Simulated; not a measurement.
# S2F2Te2Se, PBE: a self-consistent calculation at fixed positions

Program: an electronic-structure code (development build), plane waves with its own PAW datasets. The cell is a crystal's, with a point defect. It was generated, and needn't be a real material.

## Input

Lengths are in Å, energies in eV and positions fractional. Keys for the starting density, mixing and convergence are left out.

```yaml
crystal:
  lattice:
    - [4.123406, -0.005922, -0.000883]
    - [-0.005922, 4.11745, -0.001958]
    - [-0.00158, -0.003503, 7.358194]
  atoms:
    - { symbol: S, position: [0.247813, 0.250615, 0.64811] }
    - { symbol: S, position: [0.773566, 0.74038, 0.363282] }
    - { symbol: F, position: [0.762534, 0.272787, 0.99748] }
    - { symbol: F, position: [0.252141, 0.713823, 0.004269] }
    - { symbol: Te, position: [0.242012, 0.257765, 0.220527] }
    - { symbol: Te, position: [0.746539, 0.751509, 0.783831] }
    - { symbol: Se, position: [0.229357, 0.787912, 0.472227] }
kpoints:
  mp_grid: { grid: [5, 5, 3], shift: [0.5, 0.0, 0.0] }
magnetization:
  spin_polarized: false
scf:
  occupations: { method: fermi_dirac }
  lower_state_search: "off"
hamiltonian:
  pseudopotentials: { kind: paw }
  xc: pbe
basis:
  ecutwfc: 420
```

## Result

- Free energy: -22843.3329 eV per cell, -3263.3333 eV per atom (its zero depends on the PAW datasets)
- Energy extrapolated to zero smearing: -22843.2425 eV per cell
- Valence electrons: 74
- k-points at the start of the run: 38
- Spin: not polarised

Electrons near each atom are the smooth valence density's integral over a sphere (radii in Å: S 1.32, F 0.96, Te 1.40, Se 1.40). The spheres may overlap, only waves up to 11 Å⁻¹ are summed, and the values aren't ionic charges.

| Atom | Electrons |
|---|---|
| S 1 | 5.24 |
| S 2 | 5.56 |
| F 3 | 6.61 |
| F 4 | 6.61 |
| Te 5 | 13.84 |
| Te 6 | 13.74 |
| Se 7 | 15.58 |

Long-wave Fourier components of the smooth valence density, as its integral over the cell times exp(-iG·r), in electrons:

| h k l | d, Å | Re | Im |
|---|---|---|---|
| 0 0 1 | 7.358 | -1.87 | -2.47 |
| 1 0 0 | 4.123 | 2.98 | -12.6 |
| 0 1 0 | 4.117 | 0.03 | 12.2 |
| 0 0 2 | 3.679 | 1.79 | 4.66 |
| 1 0 -1 | 3.598 | 16.6 | 13.1 |
| 1 0 1 | 3.596 | -19.4 | 10.4 |
| 0 1 -1 | 3.595 | 8.60 | -11.7 |
| 0 1 1 | 3.592 | -18.2 | -11.1 |
| 1 -1 0 | 2.918 | 2.41 | -2.20 |
| 1 1 0 | 2.909 | -1.90 | -1.13 |
| 1 0 -2 | 2.746 | 8.96 | -9.54 |
| 0 1 -2 | 2.745 | 14.4 | 8.73 |
| 1 0 2 | 2.745 | -6.45 | -8.45 |
| 0 1 2 | 2.742 | -13.1 | 10.6 |

This state isn't known to be the ground state.
